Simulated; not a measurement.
# Sr2MnO4, r2SCAN: a self-consistent calculation at fixed positions

Program: an electronic-structure code (development build), plane waves with its own PAW datasets. The cell is strained, with displaced atoms. It was generated, and needn't be a real material.

## Input

Lengths are in Å, energies in eV and positions fractional. Keys for the starting density, mixing and convergence are left out.

```yaml
crystal:
  lattice:
    - [0.023287, 3.622647, -0.014317]
    - [3.762685, 0.023287, 0.015019]
    - [1.868207, 1.846588, -6.074334]
  atoms:
    - { symbol: Sr, position: [0.314234, 0.40993, 0.273934] }
    - { symbol: Sr, position: [0.650587, 0.587987, 0.743478] }
    - { symbol: Mn, position: [0.986929, 0.027839, 0.002379] }
    - { symbol: O, position: [0.534605, 0.044055, 0.987196] }
    - { symbol: O, position: [0.973007, 0.49216, 0.031736] }
    - { symbol: O, position: [0.178586, 0.137202, 0.698097] }
    - { symbol: O, position: [0.86633, 0.817423, 0.251162] }
kpoints:
  mp_grid: { grid: [5, 5, 3], shift: [0.0, 0.0, 0.0] }
magnetization:
  spin_polarized: true
scf:
  occupations: { method: tetrahedron }
hamiltonian:
  pseudopotentials: { kind: paw }
  xc: r2scan
basis:
  ecutwfc: 500
```

## Result

- Free energy: -13293.4259 eV per cell, -1899.0608 eV per atom (its zero depends on the PAW datasets)
- Valence electrons: 59
- k-points at the start of the run: 38
- Spin: collinear
- Total spin moment of the cell: about 3.0 μB

Electrons near each atom are the smooth valence density's integral over a sphere (radii in Å: Sr 1.40, Mn 1.40, O 0.95). The spheres may overlap, only waves up to 11 Å⁻¹ are summed, and the values aren't ionic charges. The spin moments are the program's own, from other spheres that don't overlap.

| Atom | Electrons | Spin moment, μB |
|---|---|---|
| Sr 1 | 8.36 | 0.01 |
| Sr 2 | 8.30 | 0.00 |
| Mn 3 | 17.89 | 1.96 |
| O 4 | 5.99 | 0.08 |
| O 5 | 5.91 | 0.04 |
| O 6 | 5.75 | 0.07 |
| O 7 | 6.03 | 0.12 |

Long-wave Fourier components of the smooth valence density, as the integral over the cell of the density times exp(-iG·r), in electrons:

| h k l | d, Å | Re | Im |
|---|---|---|---|
| 0 0 1 | 6.074 | 21.2 | -1.02 |
| 0 1 0 | 3.602 | 6.60 | -2.98 |
| 0 1 1 | 3.586 | 13.0 | 0.18 |
| 1 0 1 | 3.479 | 9.29 | 0.95 |
| 1 0 0 | 3.464 | 11.1 | 1.40 |
| 0 0 2 | 3.037 | 1.30 | -3.11 |
| 0 1 -1 | 2.768 | 6.57 | -3.71 |
| 0 1 2 | 2.745 | 11.4 | -4.85 |
| 1 0 2 | 2.711 | 8.03 | -1.43 |
| 1 0 -1 | 2.689 | 9.33 | 7.22 |
| 1 1 1 | 2.626 | 17.2 | 2.33 |
| 1 -1 0 | 2.593 | 15.5 | 0.08 |
| 1 1 2 | 2.411 | 0.82 | 1.02 |
| 1 1 0 | 2.410 | -1.86 | 0.18 |

This state isn't known to be the ground state.
